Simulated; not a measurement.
# GeBaAg2Se4, r2SCAN: a self-consistent calculation at fixed positions

Program: an electronic-structure code (development build), plane waves with its own PAW datasets. The cell is strained, with displaced atoms. It was generated, and needn't be a real material.

## Input

Lengths are in Å, energies in eV and positions fractional. Keys for the starting density, mixing and convergence are left out.

```yaml
crystal:
  lattice:
    - [-3.595877, 3.70213, 4.194586]
    - [3.595995, -3.707572, 4.199476]
    - [3.594385, 3.706122, -4.199375]
  atoms:
    - { symbol: Ge, position: [0.498242, 0.494643, 0.997782] }
    - { symbol: Ba, position: [0.009893, 0.001857, 0.005024] }
    - { symbol: Ag, position: [0.707831, 0.206986, 0.494154] }
    - { symbol: Ag, position: [0.299898, 0.798452, 0.507677] }
    - { symbol: Se, position: [0.842398, 0.850714, 0.379285] }
    - { symbol: Se, position: [0.477088, 0.467553, 0.621741] }
    - { symbol: Se, position: [0.149064, 0.5334, 0.003713] }
    - { symbol: Se, position: [0.53859, 0.152584, 0.001361] }
kpoints:
  mp_grid: { grid: [3, 4, 4], shift: [0.0, 0.0, 0.5] }
magnetization:
  spin_polarized: false
scf:
  occupations: { method: cold, width: 0.0152 }
  lower_state_search: "off"
hamiltonian:
  pseudopotentials: { kind: paw }
  xc: r2scan
basis:
  ecutwfc: 500
```

## Result

- Free energy: -47394.4890 eV per cell, -5924.3111 eV per atom (its zero depends on the PAW datasets)
- Energy extrapolated to zero smearing: -47394.4890 eV per cell
- Valence electrons: 126
- k-points at the start of the run: 24
- Spin: not polarised

Electrons near each atom are the smooth valence density's integral over a sphere (radii in Å: Ge 1.40, Ba 1.40, Ag 1.40, Se 1.40). The spheres may overlap, only waves up to 11 Å⁻¹ are summed, and the values aren't ionic charges.

| Atom | Electrons |
|---|---|
| Ge 1 | 13.07 |
| Ba 2 | 7.27 |
| Ag 3 | 17.96 |
| Ag 4 | 17.93 |
| Se 5 | 15.08 |
| Se 6 | 15.07 |
| Se 7 | 15.05 |
| Se 8 | 15.09 |

Long-wave Fourier components of the smooth valence density, as the integral over the cell of the density times exp(-iG·r), in electrons:

| h k l | d, Å | Re | Im |
|---|---|---|---|
| 0 1 -1 | 5.558 | -25.0 | 0.24 |
| 1 0 0 | 5.551 | -26.4 | 1.47 |
| 0 1 0 | 5.461 | -7.09 | -0.72 |
| 1 0 -1 | 5.461 | -7.38 | -0.33 |
| 1 -1 0 | 5.161 | -7.41 | -0.35 |
| 0 0 1 | 5.159 | -6.59 | -0.23 |
| 1 1 -1 | 4.197 | -30.8 | 1.20 |
| 1 -1 1 | 3.704 | 8.84 | -0.35 |
| 1 -1 -1 | 3.595 | 6.49 | -0.68 |
| 0 2 -1 | 3.258 | 34.1 | -36.3 |
| 1 1 -2 | 3.257 | 34.9 | 35.8 |
| 2 0 -1 | 3.255 | 34.2 | -38.3 |
| 1 1 0 | 3.254 | 34.1 | 35.0 |
| 1 -2 1 | 3.067 | 5.34 | -24.7 |

This state isn't known to be the ground state.
